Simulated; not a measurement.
# NaZn4As3, RPBE: a self-consistent calculation at fixed positions

Program: an electronic-structure code (development build), plane waves with its own PAW datasets. The cell is strained, with displaced atoms. It was generated, and needn't be a real material.

## Input

Lengths are in Å, energies in eV and positions fractional. Keys for the starting density, mixing and convergence are left out.

```yaml
crystal:
  lattice:
    - [2.01919, 3.660684, -0.048681]
    - [-2.066226, 3.68784, -0.079865]
    - [0.097602, -2.644479, 11.527446]
  atoms:
    - { symbol: Na, position: [0.502125, 0.503236, 0.499294] }
    - { symbol: Zn, position: [0.095904, 0.097005, 0.278908] }
    - { symbol: Zn, position: [0.918979, 0.900119, 0.724241] }
    - { symbol: Zn, position: [0.296926, 0.302975, 0.899797] }
    - { symbol: Zn, position: [0.704731, 0.687094, 0.097503] }
    - { symbol: As, position: [0.224657, 0.213685, 0.676936] }
    - { symbol: As, position: [0.771602, 0.783511, 0.321343] }
    - { symbol: As, position: [0.997814, 0.984807, 0.003778] }
kpoints:
  mp_grid: { grid: [5, 5, 2], shift: [0.5, 0.5, 0.5] }
magnetization:
  spin_polarized: false
scf:
  occupations: { method: fermi_dirac }
  lower_state_search: "off"
hamiltonian:
  pseudopotentials: { kind: paw }
  xc: rpbe
basis:
  ecutwfc: 420
```

## Result

- Free energy: -29375.0002 eV per cell, -3671.8750 eV per atom (its zero depends on the PAW datasets)
- Energy extrapolated to zero smearing: -29374.9947 eV per cell
- Valence electrons: 102
- k-points at the start of the run: 25
- Spin: not polarised

Electrons near each atom are the smooth valence density's integral over a sphere (radii in Å: Na 1.40, Zn 1.40, As 1.40). The spheres may overlap, only waves up to 11 Å⁻¹ are summed, and the values aren't ionic charges.

| Atom | Electrons |
|---|---|
| Na 1 | 8.19 |
| Zn 2 | 11.30 |
| Zn 3 | 11.28 |
| Zn 4 | 11.12 |
| Zn 5 | 11.14 |
| As 6 | 14.21 |
| As 7 | 14.23 |
| As 8 | 14.13 |

Long-wave Fourier components of the smooth valence density, as its integral over the cell times exp(-iG·r), in electrons:

| h k l | d, Å | Re | Im |
|---|---|---|---|
| 0 0 1 | 11.479 | 8.00 | -0.26 |
| 0 0 2 | 5.739 | -8.40 | -0.22 |
| 0 0 3 | 3.826 | 31.0 | -0.97 |
| 1 1 -1 | 3.665 | 16.3 | 1.29 |
| 1 1 0 | 3.567 | -10.2 | -0.09 |
| 0 1 0 | 3.559 | 17.3 | 1.20 |
| 0 1 -1 | 3.535 | -10.9 | 0.88 |
| 1 0 0 | 3.531 | 17.6 | -0.39 |
| 1 0 -1 | 3.480 | -10.6 | 0.10 |
| 1 1 -2 | 3.421 | 30.2 | 1.86 |
| 0 1 1 | 3.279 | 26.1 | 1.08 |
| 1 0 1 | 3.278 | 29.1 | 0.82 |
| 0 1 -2 | 3.222 | -17.2 | 0.96 |
| 1 1 1 | 3.195 | -15.2 | 1.72 |

This state isn't known to be the ground state.
